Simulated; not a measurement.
# MoCl6K2, r2SCAN: a self-consistent calculation at fixed positions

Program: an electronic-structure code (development build), plane waves with its own PAW datasets. The cell is disordered. It was generated, and needn't be a real material.

## Input

Lengths are in Å, energies in eV and positions fractional. Keys for the starting density, mixing and convergence are left out.

```yaml
crystal:
  lattice:
    - [6.589512, -0.623419, -1.536296]
    - [-0.750652, 6.092583, -1.073858]
    - [-0.250052, 0.277362, 6.523983]
  atoms:
    - { symbol: Mo, position: [0.86024, 0.408333, 0.131627] }
    - { symbol: Cl, position: [0.45432, 0.312419, 0.791833] }
    - { symbol: Cl, position: [0.209825, 0.232681, 0.398691] }
    - { symbol: Cl, position: [0.505568, 0.918984, 0.843281] }
    - { symbol: Cl, position: [0.837792, 0.669951, 0.642851] }
    - { symbol: Cl, position: [0.079291, 0.828157, 0.4165] }
    - { symbol: Cl, position: [0.203622, 0.574436, 0.683369] }
    - { symbol: K, position: [0.80813, 0.157422, 0.587182] }
    - { symbol: K, position: [0.416706, 0.6353, 0.207298] }
kpoints:
  mp_grid: { grid: [3, 3, 3], shift: [0.0, 0.5, 0.5] }
magnetization:
  spin_polarized: false
scf:
  occupations: { method: fermi_dirac }
  lower_state_search: "off"
hamiltonian:
  pseudopotentials: { kind: paw }
  xc: r2scan
basis:
  ecutwfc: 500
```

## Result

- Free energy: -14552.8085 eV per cell, -1616.9787 eV per atom (its zero depends on the PAW datasets)
- Energy extrapolated to zero smearing: -14552.6588 eV per cell
- Valence electrons: 74
- k-points at the start of the run: 14
- Spin: not polarised

Electrons near each atom are the smooth valence density's integral over a sphere (radii in Å: Mo 1.40, Cl 1.28, K 1.40). The spheres may overlap, only waves up to 11 Å⁻¹ are summed, and the values aren't ionic charges.

| Atom | Electrons |
|---|---|
| Mo 1 | 12.01 |
| Cl 2 | 6.11 |
| Cl 3 | 6.17 |
| Cl 4 | 6.12 |
| Cl 5 | 6.17 |
| Cl 6 | 6.15 |
| Cl 7 | 6.14 |
| K 8 | 7.82 |
| K 9 | 7.81 |

Long-wave Fourier components of the smooth valence density, as its integral over the cell times exp(-iG·r), in electrons:

| h k l | d, Å | Re | Im |
|---|---|---|---|
| 1 0 0 | 6.402 | 3.63 | 1.56 |
| 0 0 1 | 6.196 | -7.66 | 2.43 |
| 0 1 0 | 6.044 | -12.4 | -2.23 |
| 1 0 -1 | 5.299 | -8.70 | 12.3 |
| 1 -1 0 | 4.945 | -9.75 | 2.17 |
| 0 1 -1 | 4.776 | -6.70 | -8.03 |
| 1 -1 -1 | 4.026 | -9.02 | 1.29 |
| 1 1 0 | 3.995 | 2.54 | -1.88 |
| 0 1 1 | 3.983 | -7.10 | 5.27 |
| 1 1 -1 | 3.945 | 12.5 | -3.77 |
| 1 0 1 | 3.914 | -12.0 | -2.37 |
| 1 -1 1 | 3.722 | -7.02 | -0.32 |
| 2 0 -1 | 3.262 | 6.11 | 7.62 |
| 2 0 0 | 3.201 | -2.04 | 14.1 |

This state isn't known to be the ground state.
